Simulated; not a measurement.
# Ga3EuCo3, r2SCAN: a self-consistent calculation at fixed positions

Program: an electronic-structure code (development build), plane waves with its own PAW datasets. The system is an isolated atom, molecule or cluster in a periodic box.

## Input

Lengths are in Å, energies in eV and positions fractional. Keys for the starting density, mixing and convergence are left out.

```yaml
crystal:
  lattice:
    - [14.410493, 0.0, 0.0]
    - [0.0, 14.410493, 0.0]
    - [0.0, 0.0, 14.410493]
  atoms:
    - { symbol: Ga, position: [0.5, 0.5, 0.5] }
    - { symbol: Ga, position: [0.370169786, 0.393927695, 0.5] }
    - { symbol: Eu, position: [0.5, 0.714276717, 0.5], spin: 7 }
    - { symbol: Co, position: [0.353326948, 0.534646733, 0.589940885], spin: 3 }
    - { symbol: Co, position: [0.353326948, 0.534646733, 0.410059115], spin: 3 }
    - { symbol: Ga, position: [0.629830214, 0.393927695, 0.5] }
    - { symbol: Co, position: [0.646673052, 0.534646733, 0.589940885], spin: 3 }
kpoints:
  mp_grid: { grid: [1, 1, 1], shift: [0.0, 0.0, 0.0] }
magnetization:
  spin_polarized: true
scf:
  occupations: { method: fermi_dirac }
hamiltonian:
  pseudopotentials: { kind: paw }
  xc: r2scan
total_charge: -1
basis:
  ecutwfc: 500
```

## Result

- Free energy: -35535.6584 eV per cell, -5076.5226 eV per atom (its zero depends on the PAW datasets)
- Energy extrapolated to zero smearing: -35535.6100 eV per cell
- Valence electrons: 108
- k-points at the start of the run: 1
- Spin: collinear
- Total spin moment of the cell: about 13.9 μB

Electrons near each atom are the smooth valence density's integral over a sphere (radii in Å: Ga 1.40, Eu 1.40, Co 1.39). The spheres may overlap, only waves up to 11 Å⁻¹ are summed, and the values aren't ionic charges. The spin moments are the program's own, from other spheres that don't overlap.

| Atom | Electrons | Spin moment, μB |
|---|---|---|
| Ga 1 | 12.24 | -0.04 |
| Ga 2 | 11.97 | -0.03 |
| Eu 3 | 14.76 | 7.04 |
| Co 4 | 16.14 | 1.89 |
| Co 5 | 16.14 | 1.94 |
| Ga 6 | 11.83 | -0.06 |
| Co 7 | 16.07 | 1.98 |

Long-wave Fourier components of the smooth valence density, as its integral over the cell times exp(-iG·r), in electrons:

| h k l | d, Å | Re | Im |
|---|---|---|---|
| 0 0 1 | 14.411 | -97.7 | 9.06 |
| 0 1 0 | 14.411 | -86.1 | 10.9 |
| 1 0 0 | 14.411 | -77.4 | -13.4 |
| 0 1 1 | 10.190 | 74.9 | -17.6 |
| 0 1 -1 | 10.190 | 78.8 | -0.18 |
| 1 0 1 | 10.190 | 63.8 | 5.81 |
| 1 0 -1 | 10.190 | 78.1 | 16.5 |
| 1 1 0 | 10.190 | 61.8 | 1.63 |
| 1 -1 0 | 10.190 | 56.1 | 24.1 |
| 1 1 1 | 8.320 | -47.8 | 2.81 |
| 1 1 -1 | 8.320 | -63.7 | -4.49 |
| 1 -1 1 | 8.320 | -45.2 | -13.9 |
| 1 -1 -1 | 8.320 | -56.6 | -27.2 |
| 0 0 2 | 7.205 | 71.7 | -14.5 |

A later search on this cell and these settings reached a state 10 meV per atom lower, so the state above isn't the ground state.
